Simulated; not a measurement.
# SBrO, LDA: a self-consistent calculation at fixed positions

Program: an electronic-structure code (development build), plane waves with its own PAW datasets. The system is an isolated atom, molecule or cluster in a periodic box.

## Input

Lengths are in Å, energies in eV and positions fractional. Keys for the starting density, mixing and convergence are left out.

```yaml
crystal:
  lattice:
    - [12.82705, 0.0, 0.0]
    - [0.0, 12.82705, 0.0]
    - [0.0, 0.0, 12.82705]
  atoms:
    - { symbol: S, position: [0.5, 0.5, 0.5], spin: 1.0 }
    - { symbol: Br, position: [0.5, 0.5, 0.668953543] }
    - { symbol: O, position: [0.5, 0.5, 0.388279196] }
kpoints:
  mp_grid: { grid: [1, 1, 1], shift: [0.0, 0.0, 0.0] }
magnetization:
  spin_polarized: true
scf:
  occupations: { method: gaussian, width: 0.093 }
hamiltonian:
  pseudopotentials: { kind: paw }
  xc: lda
basis:
  ecutwfc: 420
```

## Result

- Free energy: -4114.1544 eV per cell, -1371.3848 eV per atom (its zero depends on the PAW datasets)
- Energy extrapolated to zero smearing: -4114.1281 eV per cell
- Valence electrons: 19
- k-points at the start of the run: 1
- Spin: collinear
- Total spin moment of the cell: about 1.0 μB

Electrons near each atom are the smooth valence density's integral over a sphere (radii in Å: S 1.32, Br 1.40, O 0.95). The spheres may overlap, only waves up to 11 Å⁻¹ are summed, and the values aren't ionic charges. The spin moments are the program's own, from other spheres that don't overlap.

| Atom | Electrons | Spin moment, μB |
|---|---|---|
| S 1 | 6.58 | 0.11 |
| Br 2 | 6.12 | 0.07 |
| O 3 | 5.79 | 0.21 |

Long-wave Fourier components of the smooth valence density, as its integral over the cell times exp(-iG·r), in electrons:

| h k l | d, Å | Re | Im |
|---|---|---|---|
| 0 0 1 | 12.827 | -13.3 | 1.98 |
| 0 1 0 | 12.827 | -18.3 | 0.00 |
| 1 0 0 | 12.827 | -18.3 | 0.00 |
| 0 1 1 | 9.070 | 12.8 | -1.76 |
| 0 1 -1 | 9.070 | 12.8 | 1.76 |
| 1 0 1 | 9.070 | 12.8 | -1.76 |
| 1 0 -1 | 9.070 | 12.8 | 1.76 |
| 1 1 0 | 9.070 | 17.5 | 0.00 |
| 1 -1 0 | 9.070 | 17.5 | 0.00 |
| 1 1 1 | 7.406 | -12.4 | 1.56 |
| 1 1 -1 | 7.406 | -12.4 | -1.56 |
| 1 -1 1 | 7.406 | -12.4 | 1.56 |
| 1 -1 -1 | 7.406 | -12.4 | -1.56 |
| 0 0 2 | 6.413 | 2.62 | 0.65 |

This state isn't known to be the ground state.
